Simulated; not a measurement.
# Mg3Sb2, PBE: a self-consistent calculation at fixed positions

Program: an electronic-structure code (development build), plane waves with its own PAW datasets. The cell is strained, with displaced atoms. It was generated, and needn't be a real material.

## Input

Lengths are in Å, energies in eV and positions fractional. Keys for the starting density, mixing and convergence are left out.

```yaml
crystal:
  lattice:
    - [2.301671, 4.016965, 0.034694]
    - [-2.316711, 4.025649, 0.071229]
    - [-0.057754, 0.096673, 7.228805]
  atoms:
    - { symbol: Mg, position: [0.007202, 0.994632, 0.991082] }
    - { symbol: Sb, position: [0.329093, 0.361545, 0.239214] }
    - { symbol: Sb, position: [0.69245, 0.645597, 0.775947] }
    - { symbol: Mg, position: [0.30705, 0.315377, 0.610605] }
    - { symbol: Mg, position: [0.653062, 0.665771, 0.373381] }
kpoints:
  mp_grid: { grid: [5, 5, 3], shift: [0.0, 0.5, 0.5] }
magnetization:
  spin_polarized: false
scf:
  occupations: { method: fermi_dirac }
  lower_state_search: "off"
hamiltonian:
  pseudopotentials: { kind: paw }
  xc: pbe
basis:
  ecutwfc: 420
```

## Result

- Free energy: -18742.0552 eV per cell, -3748.4110 eV per atom (its zero depends on the PAW datasets)
- Energy extrapolated to zero smearing: -18742.0535 eV per cell
- Valence electrons: 60
- k-points at the start of the run: 38
- Spin: not polarised

Electrons near each atom are the smooth valence density's integral over a sphere (radii in Å: Mg 1.40, Sb 1.40). The spheres may overlap, only waves up to 11 Å⁻¹ are summed, and the values aren't ionic charges.

| Atom | Electrons |
|---|---|
| Mg 1 | 8.67 |
| Sb 2 | 13.27 |
| Sb 3 | 13.23 |
| Mg 4 | 8.95 |
| Mg 5 | 8.93 |

Long-wave Fourier components of the smooth valence density, as its integral over the cell times exp(-iG·r), in electrons:

| h k l | d, Å | Re | Im |
|---|---|---|---|
| 0 0 1 | 7.226 | -1.23 | -0.31 |
| 1 1 0 | 4.020 | -10.9 | -0.86 |
| 0 1 0 | 4.010 | -13.1 | 0.15 |
| 1 0 0 | 3.998 | -8.54 | -0.65 |
| 0 0 2 | 3.613 | -11.2 | 2.92 |
| 1 1 1 | 3.553 | 22.5 | -2.45 |
| 0 1 1 | 3.547 | 4.47 | 3.45 |
| 1 0 -1 | 3.499 | 20.8 | -1.42 |
| 1 0 1 | 3.498 | 2.42 | 4.79 |
| 1 1 -1 | 3.474 | 3.19 | 2.26 |
| 0 1 -1 | 3.467 | 17.4 | 0.13 |
| 1 1 2 | 2.723 | 26.8 | 1.73 |
| 0 1 2 | 2.721 | 1.35 | -1.85 |
| 1 0 -2 | 2.682 | 27.7 | -0.48 |

This state isn't known to be the ground state.
